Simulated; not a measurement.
# O8Te2Sc2, r2SCAN: a self-consistent calculation at fixed positions

Program: an electronic-structure code (development build), plane waves with its own PAW datasets. The cell is a known structure type with other elements put in, then strained and with its atoms displaced. It was generated, and needn't be a real material.

## Input

Lengths are in Å, energies in eV and positions fractional. Keys for the starting density, mixing and convergence are left out.

```yaml
crystal:
  lattice:
    - [-3.526766, 3.396672, 3.02504]
    - [3.465051, -3.600453, 3.186274]
    - [3.569985, 3.643672, -3.256315]
  atoms:
    - { symbol: O, position: [0.58456, 0.372189, 0.214615] }
    - { symbol: O, position: [0.090215, 0.378985, 0.257814] }
    - { symbol: O, position: [0.148471, 0.290547, 0.769582] }
    - { symbol: O, position: [0.045775, 0.757641, 0.641923] }
    - { symbol: O, position: [0.187963, 0.863575, 0.276942] }
    - { symbol: O, position: [0.657304, 0.439019, 0.797385] }
    - { symbol: O, position: [0.638648, 0.906306, 0.700222] }
    - { symbol: O, position: [0.629527, 0.811768, 0.180582] }
    - { symbol: Te, position: [0.475797, 0.47575, 0.004708] }
    - { symbol: Te, position: [0.2401, 0.755784, 0.492748] }
    - { symbol: Sc, position: [0.00045, 0.989437, 0.02469] }
    - { symbol: Sc, position: [0.775808, 0.239338, 0.532391] }
kpoints:
  mp_grid: { grid: [4, 4, 4], shift: [0.0, 0.5, 0.0] }
magnetization:
  spin_polarized: false
scf:
  occupations: { method: gaussian, width: 0.2215 }
  lower_state_search: "off"
hamiltonian:
  pseudopotentials: { kind: paw }
  xc: r2scan
basis:
  ecutwfc: 500
```

## Result

- Free energy: -22810.4604 eV per cell, -1900.8717 eV per atom (its zero depends on the PAW datasets)
- Energy extrapolated to zero smearing: -22810.3963 eV per cell
- Valence electrons: 102
- k-points at the start of the run: 32
- Spin: not polarised

Electrons near each atom are the smooth valence density's integral over a sphere (radii in Å: O 0.95, Te 1.40, Sc 1.40). The spheres may overlap, only waves up to 11 Å⁻¹ are summed, and the values aren't ionic charges.

| Atom | Electrons |
|---|---|
| O 1 | 5.96 |
| O 2 | 5.83 |
| O 3 | 6.17 |
| O 4 | 6.01 |
| O 5 | 6.05 |
| O 6 | 5.79 |
| O 7 | 5.79 |
| O 8 | 6.12 |
| Te 9 | 17.74 |
| Te 10 | 16.71 |
| Sc 11 | 9.61 |
| Sc 12 | 9.48 |

Long-wave Fourier components of the smooth valence density, as its integral over the cell times exp(-iG·r), in electrons:

| h k l | d, Å | Re | Im |
|---|---|---|---|
| 0 0 1 | 5.000 | -0.51 | -1.48 |
| 1 -1 0 | 4.944 | 2.60 | -0.79 |
| 0 1 -1 | 4.808 | -11.8 | -10.1 |
| 1 0 -1 | 4.696 | -4.95 | 4.42 |
| 0 1 0 | 4.607 | -6.40 | 5.22 |
| 1 0 0 | 4.506 | -1.49 | -4.13 |
| 1 -1 -1 | 3.517 | 37.8 | 0.25 |
| 1 -1 1 | 3.514 | 36.3 | 1.48 |
| 1 1 -1 | 3.100 | 2.10 | 3.62 |
| 0 1 -2 | 2.894 | -4.28 | 10.8 |
| 1 0 -2 | 2.870 | -8.22 | -4.62 |
| 1 -2 1 | 2.851 | -5.07 | -7.20 |
| 1 -2 0 | 2.808 | -10.8 | 12.9 |
| 2 -1 -1 | 2.781 | -7.88 | -7.78 |

This state isn't known to be the ground state.
